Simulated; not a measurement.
# Ru2TiSn, PBE: a self-consistent calculation at fixed positions

Program: an electronic-structure code (development build), plane waves with its own PAW datasets. The cell is a known structure type with other elements put in, at an estimated volume. It was generated, and needn't be a real material.

## Input

Lengths are in Å, energies in eV and positions fractional. Keys for the starting density, mixing and convergence are left out.

```yaml
crystal:
  lattice:
    - [0.0, 3.164492, 3.164492]
    - [3.164492, 0.0, 3.164492]
    - [3.164492, 3.164492, 0.0]
  atoms:
    - { symbol: Ru, position: [0.25, 0.25, 0.25] }
    - { symbol: Ru, position: [0.75, 0.75, 0.75] }
    - { symbol: Ti, position: [0.5, 0.5, 0.5] }
    - { symbol: Sn, position: [0.0, 0.0, 0.0] }
kpoints:
  mp_grid: { grid: [5, 5, 5], shift: [0.0, 0.0, 0.0] }
magnetization:
  spin_polarized: false
scf:
  occupations: { method: fermi_dirac }
  lower_state_search: "off"
hamiltonian:
  pseudopotentials: { kind: paw }
  xc: pbe
basis:
  ecutwfc: 420
```

## Result

- Free energy: -20283.4665 eV per cell, -5070.8666 eV per atom (its zero depends on the PAW datasets)
- Energy extrapolated to zero smearing: -20283.4570 eV per cell
- Valence electrons: 58
- k-points at the start of the run: 10
- Spin: not polarised

Electrons near each atom are the smooth valence density's integral over a sphere (radii in Å: Ru 1.40, Ti 1.40, Sn 1.40). The spheres may overlap, only waves up to 11 Å⁻¹ are summed, and the values aren't ionic charges.

| Atom | Electrons |
|---|---|
| Ru 1 | 15.23 |
| Ru 2 | 15.23 |
| Ti 3 | 11.01 |
| Sn 4 | 12.56 |

Long-wave Fourier components of the smooth valence density, as the integral over the cell of the density times exp(-iG·r), in electrons:

| h k l | d, Å | Re | Im |
|---|---|---|---|
| 0 0 1 | 3.654 | 1.11 | 0.00 |
| 0 1 0 | 3.654 | 1.11 | 0.00 |
| 1 0 0 | 3.654 | 1.11 | 0.00 |
| 1 1 1 | 3.654 | 1.11 | 0.00 |
| 0 1 1 | 3.164 | -4.20 | 0.00 |
| 1 0 1 | 3.164 | -4.20 | 0.00 |
| 1 1 0 | 3.164 | -4.20 | 0.00 |
| 0 1 -1 | 2.238 | 25.2 | 0.00 |
| 1 0 -1 | 2.238 | 25.2 | 0.00 |
| 1 1 2 | 2.238 | 25.2 | 0.00 |
| 1 2 1 | 2.238 | 25.2 | 0.00 |
| 1 -1 0 | 2.238 | 25.2 | 0.00 |
| 2 1 1 | 2.238 | 25.2 | 0.00 |
| 0 1 2 | 1.908 | 0.42 | 0.00 |

This state isn't known to be the ground state.
